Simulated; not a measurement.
# B2O6V2, r2SCAN +U: a self-consistent calculation at fixed positions

Program: an electronic-structure code (development build), plane waves with its own PAW datasets. The cell is strained, with displaced atoms. It was generated, and needn't be a real material.

## Input

Lengths are in Å, energies in eV and positions fractional. Keys for the starting density, mixing and convergence are left out.

```yaml
crystal:
  lattice:
    - [2.194134, 3.949295, -0.031479]
    - [-2.255227, 3.984567, -0.009504]
    - [-0.002573, -2.669319, 4.909925]
  atoms:
    - { symbol: B, position: [0.261802, 0.24548, 0.757678] }
    - { symbol: B, position: [0.737953, 0.75554, 0.240535] }
    - { symbol: O, position: [0.966496, 0.234646, 0.749694] }
    - { symbol: O, position: [0.583291, 0.910305, 0.739448] }
    - { symbol: O, position: [0.260933, 0.53634, 0.742609] }
    - { symbol: O, position: [0.059105, 0.750486, 0.274894] }
    - { symbol: O, position: [0.445622, 0.0657, 0.248861] }
    - { symbol: O, position: [0.745851, 0.472327, 0.254507] }
    - { symbol: V, position: [0.009362, 0.979493, 0.003204] }
    - { symbol: V, position: [0.485865, 0.507859, 0.498297] }
kpoints:
  mp_grid: { grid: [5, 5, 4], shift: [0.5, 0.0, 0.0] }
magnetization:
  spin_polarized: false
scf:
  occupations: { method: fermi_dirac, width: 0.0203 }
  lower_state_search: "off"
hamiltonian:
  pseudopotentials: { kind: paw }
  xc: r2scan
  hubbard:
    projectors: all-electron-ortho-atomic
    sites: [{ species: V, l: d, u: 7.2, j: 0.57 }]
basis:
  ecutwfc: 500
```

## Result

- Free energy: -9557.2424 eV per cell, -955.7242 eV per atom (its zero depends on the PAW datasets)
- Energy extrapolated to zero smearing: -9557.2424 eV per cell
- Valence electrons: 68
- k-points at the start of the run: 51
- Spin: not polarised

Electrons near each atom are the smooth valence density's integral over a sphere (radii in Å: B 1.15, O 0.95, V 1.40). The spheres may overlap, only waves up to 11 Å⁻¹ are summed, and the values aren't ionic charges.

| Atom | Electrons |
|---|---|
| B 1 | 5.19 |
| B 2 | 5.82 |
| O 3 | 6.00 |
| O 4 | 5.97 |
| O 5 | 6.01 |
| O 6 | 6.04 |
| O 7 | 6.04 |
| O 8 | 6.03 |
| V 9 | 12.49 |
| V 10 | 13.03 |

Eigenvalues of the Hubbard occupation matrices (for one spin):

- V 9 3d: 0.05 0.08 0.16 0.25 0.99
- V 10 3d: 0.06 0.09 0.19 0.24 0.99

Long-wave Fourier components of the smooth valence density, as the integral over the cell of the density times exp(-iG·r), in electrons:

| h k l | d, Å | Re | Im |
|---|---|---|---|
| 0 0 1 | 4.896 | -1.42 | -0.28 |
| 1 1 -1 | 3.839 | -0.41 | -0.43 |
| 0 1 0 | 3.779 | -0.49 | 2.64 |
| 1 0 0 | 3.716 | -0.19 | -1.29 |
| 1 1 0 | 3.475 | 11.1 | 0.89 |
| 0 1 -1 | 3.444 | 11.8 | -0.35 |
| 1 0 -1 | 3.432 | 11.4 | 0.06 |
| 1 1 -2 | 2.708 | 21.1 | 0.20 |
| 0 1 1 | 2.680 | 19.7 | -0.17 |
| 1 0 1 | 2.641 | 19.1 | 0.75 |
| 0 0 2 | 2.448 | -10.7 | 0.34 |
| 1 0 -2 | 2.352 | 0.06 | -2.26 |
| 1 1 1 | 2.349 | 0.04 | -0.45 |
| 0 1 -2 | 2.344 | 0.81 | 1.42 |

This state isn't known to be the ground state.
